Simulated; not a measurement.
# B2Be4O6F2V, a composed functional: a self-consistent calculation at fixed positions

Program: an electronic-structure code (development build), plane waves with its own PAW datasets. The cell is a crystal's, with a point defect. It was generated, and needn't be a real material.

## Input

Lengths are in Å, energies in eV and positions fractional. Keys for the starting density, mixing and convergence are left out.

```yaml
crystal:
  lattice:
    - [4.469642, 0.020551, -0.025665]
    - [-2.217024, 3.915112, 0.079122]
    - [-2.276947, 1.441515, 8.598349]
  atoms:
    - { symbol: B, position: [0.736035, 0.252027, 0.244395] }
    - { symbol: B, position: [0.260053, 0.753067, 0.751123] }
    - { symbol: Be, position: [0.448662, 0.560902, 0.309652] }
    - { symbol: Be, position: [0.067386, 0.942479, 0.189151] }
    - { symbol: Be, position: [0.560652, 0.426135, 0.692615] }
    - { symbol: Be, position: [0.928169, 0.065123, 0.806065] }
    - { symbol: O, position: [0.033528, 0.238528, 0.254935] }
    - { symbol: O, position: [0.747622, 0.563257, 0.249064] }
    - { symbol: O, position: [0.448657, 0.944468, 0.254028] }
    - { symbol: O, position: [0.947185, 0.750867, 0.753986] }
    - { symbol: O, position: [0.255908, 0.459643, 0.754517] }
    - { symbol: O, position: [0.558984, 0.052949, 0.755802] }
    - { symbol: F, position: [0.475975, 0.494073, 0.502209] }
    - { symbol: F, position: [0.00539, 0.004844, 0.010375] }
    - { symbol: V, position: [0.672193, 0.149824, 0.513314] }
kpoints:
  mp_grid: { grid: [5, 5, 2], shift: [0.0, 0.0, 0.0] }
magnetization:
  spin_polarized: false
scf:
  occupations: { method: cold, width: 0.0866 }
  lower_state_search: "off"
hamiltonian:
  pseudopotentials: { kind: paw }
  xc: { exchange: { rpw86: 0.44, slater: 0.56 }, correlation: pbe }
total_charge: -2
basis:
  ecutwfc: 420
```

## Result

- Free energy: -8479.4313 eV per cell, -565.2954 eV per atom (its zero depends on the PAW datasets)
- Energy extrapolated to zero smearing: -8479.4291 eV per cell
- Valence electrons: 79
- k-points at the start of the run: 26
- Spin: not polarised

Electrons near each atom are the smooth valence density's integral over a sphere (radii in Å: B 1.15, Be 1.31, O 0.95, F 0.96, V 1.40). The spheres may overlap, only waves up to 11 Å⁻¹ are summed, and the values aren't ionic charges.

| Atom | Electrons |
|---|---|
| B 1 | 5.74 |
| B 2 | 5.75 |
| Be 3 | 4.32 |
| Be 4 | 4.70 |
| Be 5 | 4.28 |
| Be 6 | 4.20 |
| O 7 | 5.99 |
| O 8 | 6.00 |
| O 9 | 6.01 |
| O 10 | 5.95 |
| O 11 | 6.04 |
| O 12 | 6.06 |
| F 13 | 6.81 |
| F 14 | 6.79 |
| V 15 | 12.36 |

Long-wave Fourier components of the smooth valence density, as its integral over the cell times exp(-iG·r), in electrons:

| h k l | d, Å | Re | Im |
|---|---|---|---|
| 0 0 1 | 8.559 | -11.9 | 0.69 |
| 0 0 2 | 4.280 | -15.1 | -1.41 |
| 0 1 0 | 3.859 | 6.28 | -7.69 |
| 1 0 0 | 3.859 | -4.70 | 8.35 |
| 1 -1 -1 | 3.840 | 10.1 | -0.53 |
| 0 1 1 | 3.788 | 2.03 | 7.50 |
| 1 0 -1 | 3.724 | 11.8 | -6.66 |
| 1 -1 0 | 3.677 | -2.37 | 2.41 |
| 1 -1 -2 | 3.353 | 8.44 | 0.90 |
| 1 0 1 | 3.343 | 21.1 | -8.05 |
| 0 1 -1 | 3.299 | 11.2 | 7.94 |
| 0 1 2 | 3.170 | 3.68 | -9.11 |
| 1 0 -2 | 3.096 | -5.22 | 5.64 |
| 1 -1 1 | 3.051 | 8.30 | -3.23 |

This state isn't known to be the ground state.
